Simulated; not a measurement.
# Ir4Th2, a composed functional: a self-consistent calculation at fixed positions

Program: an electronic-structure code (development build), plane waves with its own PAW datasets. The cell is a known structure type with other elements put in, at an estimated volume. It was generated, and needn't be a real material.

## Input

Lengths are in Å, energies in eV and positions fractional. Keys for the starting density, mixing and convergence are left out.

```yaml
crystal:
  lattice:
    - [0.0, 3.828722, 3.828722]
    - [3.828722, 0.0, 3.828722]
    - [3.828722, 3.828722, 0.0]
  atoms:
    - { symbol: Ir, position: [0.625, 0.625, 0.625] }
    - { symbol: Ir, position: [0.125, 0.625, 0.625] }
    - { symbol: Ir, position: [0.625, 0.625, 0.125] }
    - { symbol: Ir, position: [0.625, 0.125, 0.625] }
    - { symbol: Th, position: [0.0, 0.0, 0.0] }
    - { symbol: Th, position: [0.25, 0.25, 0.25] }
kpoints:
  mp_grid: { grid: [2, 2, 2], shift: [0, 0, 0] }
magnetization:
  spin_polarized: false
scf:
  occupations: { method: fermi_dirac }
hamiltonian:
  pseudopotentials: { kind: paw }
  xc:
    exchange: pbe
    correlation: pbe
    exx: { coeff: 0.389, omega: 0.325 }
basis:
  ecutwfc: 420
```

## Result

The hybrid ran on the mesh above. Its free energy and density were then corrected to a 4×4×4 mesh, by adding the change that a PBE run showed between the two meshes.

- Free energy: -74232.0988 eV per cell, -12372.0165 eV per atom (its zero depends on the PAW datasets)
- Valence electrons: 92
- k-points at the start of the run: 3
- Spin: not polarised

Electrons near each atom are the smooth valence density's integral over a sphere (radii in Å: Ir 1.40, Th 1.40). The spheres may overlap, only waves up to 11 Å⁻¹ are summed, and the values aren't ionic charges.

| Atom | Electrons |
|---|---|
| Ir 1 | 16.20 |
| Ir 2 | 16.20 |
| Ir 3 | 16.20 |
| Ir 4 | 16.20 |
| Th 5 | 8.60 |
| Th 6 | 8.60 |

Long-wave Fourier components of the smooth valence density, as its integral over the cell times exp(-iG·r), in electrons:

| h k l | d, Å | Re | Im |
|---|---|---|---|
| 0 1 0 | 4.421 | -11.9 | 11.9 |
| 1 0 0 | 4.421 | -11.9 | 11.9 |
| 0 0 1 | 4.421 | -11.9 | 11.9 |
| 1 1 1 | 4.421 | -11.9 | -11.9 |
| 0 1 -1 | 2.707 | 5.73 | 0.00 |
| 1 0 -1 | 2.707 | 5.73 | 0.00 |
| 1 -1 0 | 2.707 | 5.73 | 0.00 |
| 1 1 2 | 2.707 | 5.73 | 0.00 |
| 1 2 1 | 2.707 | 5.73 | 0.00 |
| 2 1 1 | 2.707 | 5.73 | 0.00 |
| 1 -1 1 | 2.309 | 12.1 | -12.1 |
| 1 -1 -1 | 2.309 | 12.1 | 12.1 |
| 0 2 1 | 2.309 | 12.1 | 12.1 |
| 1 1 -1 | 2.309 | 12.1 | -12.1 |

This state isn't known to be the ground state.
